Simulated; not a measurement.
# Pb2Li, HSE06: a self-consistent calculation at fixed positions

Program: an electronic-structure code (development build), plane waves with its own PAW datasets. The cell is a crystal's, with a point defect. It was generated, and needn't be a real material.

## Input

Lengths are in Å, energies in eV and positions fractional. Keys for the starting density, mixing and convergence are left out.

```yaml
crystal:
  lattice:
    - [7.047895, -0.029877, 0.013481]
    - [-0.014939, 3.4735, 0.003381]
    - [0.00674, 0.003381, 3.495878]
  atoms:
    - { symbol: Pb, position: [0.953965, 0.025571, 0.019871] }
    - { symbol: Pb, position: [0.47847, 0.071868, 0.010642] }
    - { symbol: Li, position: [0.743252, 0.492261, 0.465917] }
kpoints:
  mp_grid: { grid: [2, 3, 3], shift: [0, 0, 0] }
magnetization:
  spin_polarized: false
scf:
  occupations: { method: methfessel_paxton, width: 0.0461 }
hamiltonian:
  pseudopotentials: { kind: paw }
  xc: hse06
basis:
  ecutwfc: 420
```

## Result

The hybrid ran on the mesh above. Its free energy and density were then corrected to a 3×5×5 mesh, by adding the change that a PBE run showed between the two meshes.

- Free energy: -24024.7549 eV per cell, -8008.2516 eV per atom (its zero depends on the PAW datasets)
- Valence electrons: 31
- k-points at the start of the run: 10
- Spin: not polarised

Electrons near each atom are the smooth valence density's integral over a sphere (radii in Å: Pb 1.40, Li 1.40). The spheres may overlap, only waves up to 11 Å⁻¹ are summed, and the values aren't ionic charges.

| Atom | Electrons |
|---|---|
| Pb 1 | 11.98 |
| Pb 2 | 11.94 |
| Li 3 | 2.79 |

Long-wave Fourier components of the smooth valence density, as its integral over the cell times exp(-iG·r), in electrons:

| h k l | d, Å | Re | Im |
|---|---|---|---|
| 1 0 0 | 7.048 | -0.49 | 4.47 |
| 2 0 0 | 3.524 | 13.6 | 6.88 |
| 0 0 1 | 3.496 | 15.2 | -2.08 |
| 0 1 0 | 3.473 | 14.1 | -5.20 |
| 1 0 1 | 3.137 | 0.41 | -1.05 |
| 1 0 -1 | 3.127 | -0.85 | -0.25 |
| 1 -1 0 | 3.126 | 0.48 | -2.79 |
| 1 1 0 | 3.105 | 0.51 | 1.55 |
| 2 0 1 | 2.487 | 12.8 | 4.31 |
| 2 -1 0 | 2.484 | 10.5 | 8.02 |
| 2 0 -1 | 2.477 | 11.8 | 5.60 |
| 0 1 1 | 2.466 | 12.4 | -4.15 |
| 2 1 0 | 2.463 | 12.8 | 1.56 |
| 0 1 -1 | 2.462 | 12.9 | -2.68 |

This state isn't known to be the ground state.
